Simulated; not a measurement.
# Mo4Se8Ga, a composed functional: a self-consistent calculation at fixed positions

Program: an electronic-structure code (development build), plane waves with its own PAW datasets. The cell is strained, with displaced atoms. It was generated, and needn't be a real material.

## Input

Lengths are in Å, energies in eV and positions fractional. Keys for the starting density, mixing and convergence are left out.

```yaml
crystal:
  lattice:
    - [0.033802, 5.034817, 5.295648]
    - [5.262473, 0.008429, 5.32102]
    - [5.190794, 4.98851, 0.080109]
  atoms:
    - { symbol: Mo, position: [0.39536, 0.382466, 0.406614] }
    - { symbol: Mo, position: [0.824046, 0.374913, 0.408027] }
    - { symbol: Mo, position: [0.389711, 0.418043, 0.808024] }
    - { symbol: Mo, position: [0.384675, 0.846237, 0.398488] }
    - { symbol: Se, position: [0.615374, 0.644462, 0.632356] }
    - { symbol: Se, position: [0.108449, 0.653627, 0.623411] }
    - { symbol: Se, position: [0.593404, 0.630791, 0.089064] }
    - { symbol: Se, position: [0.6282, 0.072405, 0.655442] }
    - { symbol: Se, position: [0.19506, 0.121213, 0.108953] }
    - { symbol: Se, position: [0.596566, 0.128958, 0.107323] }
    - { symbol: Se, position: [0.104497, 0.135032, 0.580617] }
    - { symbol: Se, position: [0.149348, 0.583113, 0.122942] }
    - { symbol: Ga, position: [0.017455, 0.965129, 0.014087] }
kpoints:
  mp_grid: { grid: [3, 3, 3], shift: [0.5, 0.0, 0.5] }
magnetization:
  spin_polarized: false
scf:
  occupations: { method: fermi_dirac, width: 0.0461 }
  lower_state_search: "off"
hamiltonian:
  pseudopotentials: { kind: paw }
  xc: { exchange: { slater: 0.24, rpbe: 0.76 }, correlation: pbe }
basis:
  ecutwfc: 420
```

## Result

- Free energy: -67007.6056 eV per cell, -5154.4312 eV per atom (its zero depends on the PAW datasets)
- Energy extrapolated to zero smearing: -67007.5738 eV per cell
- Valence electrons: 197
- k-points at the start of the run: 14
- Spin: not polarised

Electrons near each atom are the smooth valence density's integral over a sphere (radii in Å: Mo 1.40, Se 1.40, Ga 1.40). The spheres may overlap, only waves up to 11 Å⁻¹ are summed, and the values aren't ionic charges.

| Atom | Electrons |
|---|---|
| Mo 1 | 12.58 |
| Mo 2 | 12.58 |
| Mo 3 | 12.88 |
| Mo 4 | 12.87 |
| Se 5 | 15.32 |
| Se 6 | 15.25 |
| Se 7 | 15.01 |
| Se 8 | 15.05 |
| Se 9 | 15.16 |
| Se 10 | 15.11 |
| Se 11 | 15.31 |
| Se 12 | 15.19 |
| Ga 13 | 12.06 |

Long-wave Fourier components of the smooth valence density, as the integral over the cell of the density times exp(-iG·r), in electrons:

| h k l | d, Å | Re | Im |
|---|---|---|---|
| 1 1 1 | 6.001 | -14.8 | 18.5 |
| 0 1 0 | 5.988 | -6.02 | -6.50 |
| 1 0 0 | 5.953 | -19.1 | -20.1 |
| 0 0 1 | 5.881 | -9.23 | -6.09 |
| 1 1 0 | 5.267 | 11.9 | 1.43 |
| 0 1 1 | 5.209 | 5.21 | 0.26 |
| 1 0 1 | 5.007 | -4.13 | -4.11 |
| 1 2 1 | 3.742 | 11.3 | 7.83 |
| 1 0 -1 | 3.667 | 10.4 | -3.59 |
| 2 1 1 | 3.649 | 12.9 | 14.9 |
| 1 -1 0 | 3.623 | 10.2 | 2.11 |
| 0 1 -1 | 3.610 | 14.3 | 1.57 |
| 1 1 2 | 3.596 | 16.0 | -7.45 |
| 2 2 1 | 3.183 | 20.6 | 10.8 |

This state isn't known to be the ground state.
